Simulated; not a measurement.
# S8Yb4Cd2, PBE: a self-consistent calculation at fixed positions

Program: an electronic-structure code (development build), plane waves with its own PAW datasets. The cell is disordered. It was generated, and needn't be a real material.

## Input

Lengths are in Å, energies in eV and positions fractional. Keys for the starting density, mixing and convergence are left out.

```yaml
crystal:
  lattice:
    - [7.693045, 0.215322, -0.151016]
    - [1.096144, 6.4603, 0.465714]
    - [0.465584, 0.31073, 6.889539]
  atoms:
    - { symbol: S, position: [0.133049, 0.66418, 0.059809] }
    - { symbol: S, position: [0.008097, 0.369168, 0.968016] }
    - { symbol: S, position: [0.377825, 0.064479, 0.081678] }
    - { symbol: S, position: [0.444445, 0.688705, 0.036652] }
    - { symbol: S, position: [0.07685, 0.023363, 0.160881] }
    - { symbol: S, position: [0.913793, 0.909884, 0.457096] }
    - { symbol: S, position: [0.705583, 0.508964, 0.859547] }
    - { symbol: S, position: [0.673599, 0.388177, 0.52183] }
    - { symbol: Yb, position: [0.351203, 0.425141, 0.769264] }
    - { symbol: Yb, position: [0.757358, 0.866828, 0.08104] }
    - { symbol: Yb, position: [0.181374, 0.977101, 0.727973] }
    - { symbol: Yb, position: [0.033775, 0.448806, 0.428864] }
    - { symbol: Cd, position: [0.446966, 0.752017, 0.407356] }
    - { symbol: Cd, position: [0.59999, 0.004679, 0.649373] }
kpoints:
  mp_grid: { grid: [3, 3, 3], shift: [0.5, 0.5, 0.5] }
magnetization:
  spin_polarized: false
scf:
  occupations: { method: fermi_dirac, width: 0.0441 }
  lower_state_search: "off"
hamiltonian:
  pseudopotentials: { kind: paw }
  xc: pbe
basis:
  ecutwfc: 420
```

## Result

- Free energy: -78909.8888 eV per cell, -5636.4206 eV per atom (its zero depends on the PAW datasets)
- Energy extrapolated to zero smearing: -78909.8518 eV per cell
- Valence electrons: 184
- k-points at the start of the run: 14
- Spin: not polarised

Electrons near each atom are the smooth valence density's integral over a sphere (radii in Å: S 1.32, Yb 1.40, Cd 1.40). The spheres may overlap, only waves up to 11 Å⁻¹ are summed, and the values aren't ionic charges.

| Atom | Electrons |
|---|---|
| S 1 | 5.35 |
| S 2 | 5.20 |
| S 3 | 5.26 |
| S 4 | 5.32 |
| S 5 | 5.27 |
| S 6 | 5.24 |
| S 7 | 5.14 |
| S 8 | 5.22 |
| Yb 9 | 22.03 |
| Yb 10 | 21.98 |
| Yb 11 | 21.99 |
| Yb 12 | 21.95 |
| Cd 13 | 18.74 |
| Cd 14 | 18.72 |

Long-wave Fourier components of the smooth valence density, as its integral over the cell times exp(-iG·r), in electrons:

| h k l | d, Å | Re | Im |
|---|---|---|---|
| 1 0 0 | 7.551 | -8.57 | -15.3 |
| 0 0 1 | 6.855 | -12.0 | 22.4 |
| 0 1 0 | 6.400 | 11.4 | 22.3 |
| 1 1 0 | 5.411 | -21.0 | 0.86 |
| 1 0 1 | 5.141 | 25.4 | -9.57 |
| 1 0 -1 | 5.012 | -21.7 | 27.1 |
| 0 1 1 | 4.983 | 33.1 | 13.9 |
| 1 1 1 | 4.516 | -8.97 | 30.2 |
| 1 -1 0 | 4.483 | 2.58 | 30.2 |
| 0 1 -1 | 4.423 | -12.0 | -1.06 |
| 1 1 -1 | 4.021 | 12.5 | 2.96 |
| 1 -1 -1 | 3.875 | 12.8 | -21.2 |
| 2 0 0 | 3.775 | 2.51 | -9.86 |
| 1 -1 1 | 3.640 | 52.9 | 3.99 |

This state isn't known to be the ground state.
